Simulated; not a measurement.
# RhNb, a composed functional: a self-consistent calculation at fixed positions

Program: an electronic-structure code (development build), plane waves with its own PAW datasets. The cell is a known structure type with other elements put in, at an estimated volume. It was generated, and needn't be a real material.

## Input

Lengths are in Å, energies in eV and positions fractional. Keys for the starting density, mixing and convergence are left out.

```yaml
crystal:
  lattice:
    - [3.19233, 0.0, 0.0]
    - [0.0, 3.19233, 0.0]
    - [0.0, 0.0, 3.19233]
  atoms:
    - { symbol: Rh, position: [0.5, 0.5, 0.5] }
    - { symbol: Nb, position: [0.0, 0.0, 0.0] }
kpoints:
  mp_grid: { grid: [4, 4, 4], shift: [0, 0, 0] }
magnetization:
  spin_polarized: false
scf:
  occupations: { method: cold, width: 0.0197 }
hamiltonian:
  pseudopotentials: { kind: paw }
  xc:
    exchange: pbe
    correlation: pbe
    exx: { coeff: 0.337, omega: 0.261 }
basis:
  ecutwfc: 420
```

## Result

The hybrid ran on the mesh above. Its free energy and density were then corrected to a 6×6×6 mesh, by adding the change that a PBE run showed between the two meshes.

- Free energy: -10960.8437 eV per cell, -5480.4218 eV per atom (its zero depends on the PAW datasets)
- Valence electrons: 30
- k-points at the start of the run: 10
- Spin: not polarised

Electrons near each atom are the smooth valence density's integral over a sphere (radii in Å: Rh 1.40, Nb 1.40). The spheres may overlap, only waves up to 11 Å⁻¹ are summed, and the values aren't ionic charges.

| Atom | Electrons |
|---|---|
| Rh 1 | 16.50 |
| Nb 2 | 11.23 |

Long-wave Fourier components of the smooth valence density, as the integral over the cell of the density times exp(-iG·r), in electrons:

| h k l | d, Å | Re | Im |
|---|---|---|---|
| 0 0 1 | 3.192 | -4.15 | 0.00 |
| 0 1 0 | 3.192 | -4.15 | 0.00 |
| 1 0 0 | 3.192 | -4.15 | 0.00 |
| 0 1 1 | 2.257 | 12.4 | 0.00 |
| 0 1 -1 | 2.257 | 12.4 | 0.00 |
| 1 0 1 | 2.257 | 12.4 | 0.00 |
| 1 0 -1 | 2.257 | 12.4 | 0.00 |
| 1 1 0 | 2.257 | 12.4 | 0.00 |
| 1 -1 0 | 2.257 | 12.4 | 0.00 |
| 1 1 1 | 1.843 | -2.63 | 0.00 |
| 1 1 -1 | 1.843 | -2.63 | 0.00 |
| 1 -1 1 | 1.843 | -2.63 | 0.00 |
| 1 -1 -1 | 1.843 | -2.63 | 0.00 |
| 0 0 2 | 1.596 | 6.55 | 0.00 |

A later search on this cell and these settings reached a state 1.5 meV per atom lower, so the state above isn't the ground state.
